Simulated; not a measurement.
# SeBi2O2, a composed functional: a self-consistent calculation at fixed positions

Program: an electronic-structure code (development build), plane waves with its own PAW datasets. The cell is strained, with displaced atoms. It was generated, and needn't be a real material.

## Input

Lengths are in Å, energies in eV and positions fractional. Keys for the starting density, mixing and convergence are left out.

```yaml
crystal:
  lattice:
    - [0.09192, 3.985005, -0.117303]
    - [3.900606, 0.09192, 0.052925]
    - [1.913204, 2.222557, -6.57324]
  atoms:
    - { symbol: Se, position: [0.009119, 0.994584, 0.002415] }
    - { symbol: Bi, position: [0.365327, 0.339358, 0.287881] }
    - { symbol: Bi, position: [0.635613, 0.645114, 0.711603] }
    - { symbol: O, position: [0.501792, 0.994067, 0.001343] }
    - { symbol: O, position: [0.996181, 0.496517, 0.993981] }
kpoints:
  mp_grid: { grid: [5, 5, 3], shift: [0.0, 0.0, 0.0] }
magnetization:
  spin_polarized: false
scf:
  occupations: { method: tetrahedron }
  lower_state_search: "off"
hamiltonian:
  pseudopotentials: { kind: paw }
  xc:
    exchange: { pbe: { weight: 1.0, kappa: 1.207, mu: 0.2568 } }
    correlation: pbe
basis:
  ecutwfc: 420
```

## Result

- Free energy: -31578.7452 eV per cell, -6315.7490 eV per atom (its zero depends on the PAW datasets)
- Valence electrons: 58
- k-points at the start of the run: 38
- Spin: not polarised

Electrons near each atom are the smooth valence density's integral over a sphere (radii in Å: Se 1.40, Bi 1.40, O 0.95). The spheres may overlap, only waves up to 11 Å⁻¹ are summed, and the values aren't ionic charges.

| Atom | Electrons |
|---|---|
| Se 1 | 15.50 |
| Bi 2 | 12.57 |
| Bi 3 | 12.56 |
| O 4 | 5.67 |
| O 5 | 5.69 |

Long-wave Fourier components of the smooth valence density, as the integral over the cell of the density times exp(-iG·r), in electrons:

| h k l | d, Å | Re | Im |
|---|---|---|---|
| 0 0 1 | 6.531 | 19.6 | -0.06 |
| 1 0 1 | 3.868 | 1.14 | -0.46 |
| 0 1 0 | 3.763 | 1.25 | -0.04 |
| 1 0 0 | 3.744 | -0.47 | -0.48 |
| 0 1 1 | 3.705 | -0.37 | -0.54 |
| 0 0 2 | 3.265 | 5.33 | -0.11 |
| 1 0 2 | 3.026 | 25.4 | -0.36 |
| 0 1 -1 | 2.945 | 24.8 | 1.47 |
| 0 1 2 | 2.864 | 23.5 | 0.39 |
| 1 0 -1 | 2.854 | 23.4 | -0.53 |
| 1 1 1 | 2.852 | 16.7 | -0.14 |
| 1 -1 0 | 2.719 | 15.7 | -1.46 |
| 1 1 2 | 2.634 | -1.33 | -1.21 |
| 1 1 0 | 2.594 | -1.29 | -0.65 |

This state isn't known to be the ground state.
